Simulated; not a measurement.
# Ce2Pt6, a composed functional: a self-consistent calculation at fixed positions

Program: an electronic-structure code (development build), plane waves with its own PAW datasets. The cell is strained, with displaced atoms. It was generated, and needn't be a real material.

## Input

Lengths are in Å, energies in eV and positions fractional. Keys for the starting density, mixing and convergence are left out.

```yaml
crystal:
  lattice:
    - [8.337784, -0.058336, -0.066936]
    - [-0.029168, 4.211562, 0.003512]
    - [-0.033468, 0.003512, 4.179971]
  atoms:
    - { symbol: Ce, position: [0.002094, 0.977424, 0.010316] }
    - { symbol: Ce, position: [0.497515, 0.01696, 0.996082] }
    - { symbol: Pt, position: [0.001082, 0.521022, 0.503277] }
    - { symbol: Pt, position: [0.492598, 0.487262, 0.492391] }
    - { symbol: Pt, position: [0.247959, 0.002189, 0.499797] }
    - { symbol: Pt, position: [0.751506, 0.990022, 0.50998] }
    - { symbol: Pt, position: [0.249898, 0.480374, 0.011807] }
    - { symbol: Pt, position: [0.74363, 0.495032, 0.986539] }
kpoints:
  mp_grid: { grid: [2, 4, 4], shift: [0.5, 0.5, 0.5] }
magnetization:
  spin_polarized: false
scf:
  occupations: { method: fermi_dirac }
  lower_state_search: "off"
hamiltonian:
  pseudopotentials: { kind: paw }
  xc: { exchange: b88, correlation: lda }
basis:
  ecutwfc: 420
```

## Result

- Free energy: -89268.7075 eV per cell, -11158.5884 eV per atom (its zero depends on the PAW datasets)
- Energy extrapolated to zero smearing: -89268.5293 eV per cell
- Valence electrons: 132
- k-points at the start of the run: 16
- Spin: not polarised

Electrons near each atom are the smooth valence density's integral over a sphere (radii in Å: Ce 1.40, Pt 1.40). The spheres may overlap, only waves up to 11 Å⁻¹ are summed, and the values aren't ionic charges.

| Atom | Electrons |
|---|---|
| Ce 1 | 9.56 |
| Ce 2 | 9.56 |
| Pt 3 | 17.03 |
| Pt 4 | 17.04 |
| Pt 5 | 17.06 |
| Pt 6 | 17.01 |
| Pt 7 | 17.05 |
| Pt 8 | 17.01 |

Long-wave Fourier components of the smooth valence density, as its integral over the cell times exp(-iG·r), in electrons:

| h k l | d, Å | Re | Im |
|---|---|---|---|
| 1 0 0 | 8.336 | -0.27 | -1.20 |
| 0 1 0 | 4.211 | -13.2 | -0.49 |
| 0 0 1 | 4.180 | -13.4 | 0.32 |
| 2 0 0 | 4.168 | -13.4 | -0.09 |
| 1 -1 0 | 3.780 | 3.06 | -4.00 |
| 1 0 -1 | 3.760 | 2.07 | 0.23 |
| 1 1 0 | 3.738 | -1.37 | 4.76 |
| 1 0 1 | 3.712 | -3.72 | 0.79 |
| 2 -1 0 | 2.983 | -12.7 | -1.91 |
| 2 0 -1 | 2.975 | -12.6 | -0.39 |
| 0 1 1 | 2.969 | -12.8 | -1.94 |
| 0 1 -1 | 2.964 | -12.5 | -3.27 |
| 2 1 0 | 2.942 | -12.5 | 1.83 |
| 2 0 1 | 2.928 | -12.3 | -2.86 |

This state isn't known to be the ground state.
